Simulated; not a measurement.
# B2La5N6, PBE: a self-consistent calculation at fixed positions

Program: an electronic-structure code (development build), plane waves with its own PAW datasets. The cell is disordered. It was generated, and needn't be a real material.

## Input

Lengths are in Å, energies in eV and positions fractional. Keys for the starting density, mixing and convergence are left out.

```yaml
crystal:
  lattice:
    - [6.261489, -0.677131, 0.544758]
    - [-1.522889, 6.183662, -0.133125]
    - [-0.38158, 0.351967, 5.782315]
  atoms:
    - { symbol: B, position: [0.147752, 0.674378, 0.285106] }
    - { symbol: B, position: [0.799285, 0.589445, 0.359957] }
    - { symbol: La, position: [0.897451, 0.514494, 0.941712] }
    - { symbol: La, position: [0.821786, 0.981641, 0.034329] }
    - { symbol: La, position: [0.733974, 0.180811, 0.516694] }
    - { symbol: La, position: [0.327126, 0.996608, 0.915418] }
    - { symbol: "N", position: [0.087515, 0.51445, 0.556928] }
    - { symbol: "N", position: [0.519666, 0.728021, 0.741231] }
    - { symbol: "N", position: [0.066174, 0.063742, 0.618453] }
    - { symbol: "N", position: [0.443888, 0.761304, 0.219455] }
    - { symbol: La, position: [0.320631, 0.345614, 0.321684] }
    - { symbol: "N", position: [0.24862, 0.413817, 0.902007] }
    - { symbol: "N", position: [0.591011, 0.502815, 0.648169] }
kpoints:
  mp_grid: { grid: [3, 3, 3], shift: [0.5, 0.5, 0.5] }
magnetization:
  spin_polarized: false
scf:
  occupations: { method: fermi_dirac }
  lower_state_search: "off"
hamiltonian:
  pseudopotentials: { kind: paw }
  xc: pbe
basis:
  ecutwfc: 420
```

## Result

- Free energy: -33859.1490 eV per cell, -2604.5499 eV per atom (its zero depends on the PAW datasets)
- Energy extrapolated to zero smearing: -33859.0050 eV per cell
- Valence electrons: 91
- k-points at the start of the run: 14
- Spin: not polarised

Electrons near each atom are the smooth valence density's integral over a sphere (radii in Å: B 1.15, La 1.40, N 1.02). The spheres may overlap, only waves up to 11 Å⁻¹ are summed, and the values aren't ionic charges.

| Atom | Electrons |
|---|---|
| B 1 | 2.70 |
| B 2 | 2.43 |
| La 3 | 8.45 |
| La 4 | 8.41 |
| La 5 | 8.42 |
| La 6 | 8.38 |
| N 7 | 4.64 |
| N 8 | 4.45 |
| N 9 | 4.58 |
| N 10 | 4.67 |
| La 11 | 8.38 |
| N 12 | 4.45 |
| N 13 | 4.60 |

Long-wave Fourier components of the smooth valence density, as its integral over the cell times exp(-iG·r), in electrons:

| h k l | d, Å | Re | Im |
|---|---|---|---|
| 0 1 0 | 5.973 | -5.39 | -3.43 |
| 1 0 0 | 5.935 | -0.25 | -1.20 |
| 0 0 1 | 5.794 | 2.82 | 5.65 |
| 1 -1 0 | 5.197 | -0.71 | 7.58 |
| 0 1 1 | 4.295 | 7.15 | 8.53 |
| 1 0 1 | 4.220 | -1.06 | -0.54 |
| 1 0 -1 | 4.076 | 3.63 | -3.41 |
| 0 1 -1 | 4.035 | 5.54 | 7.30 |
| 1 -1 -1 | 3.916 | -3.60 | -1.50 |
| 1 -1 1 | 3.824 | 1.91 | -1.18 |
| 1 1 0 | 3.632 | -1.94 | -1.72 |
| 1 1 1 | 3.163 | -0.09 | -0.88 |
| 1 -2 0 | 3.135 | 3.78 | 5.80 |
| 2 -1 0 | 3.119 | -2.93 | -7.65 |

This state isn't known to be the ground state.
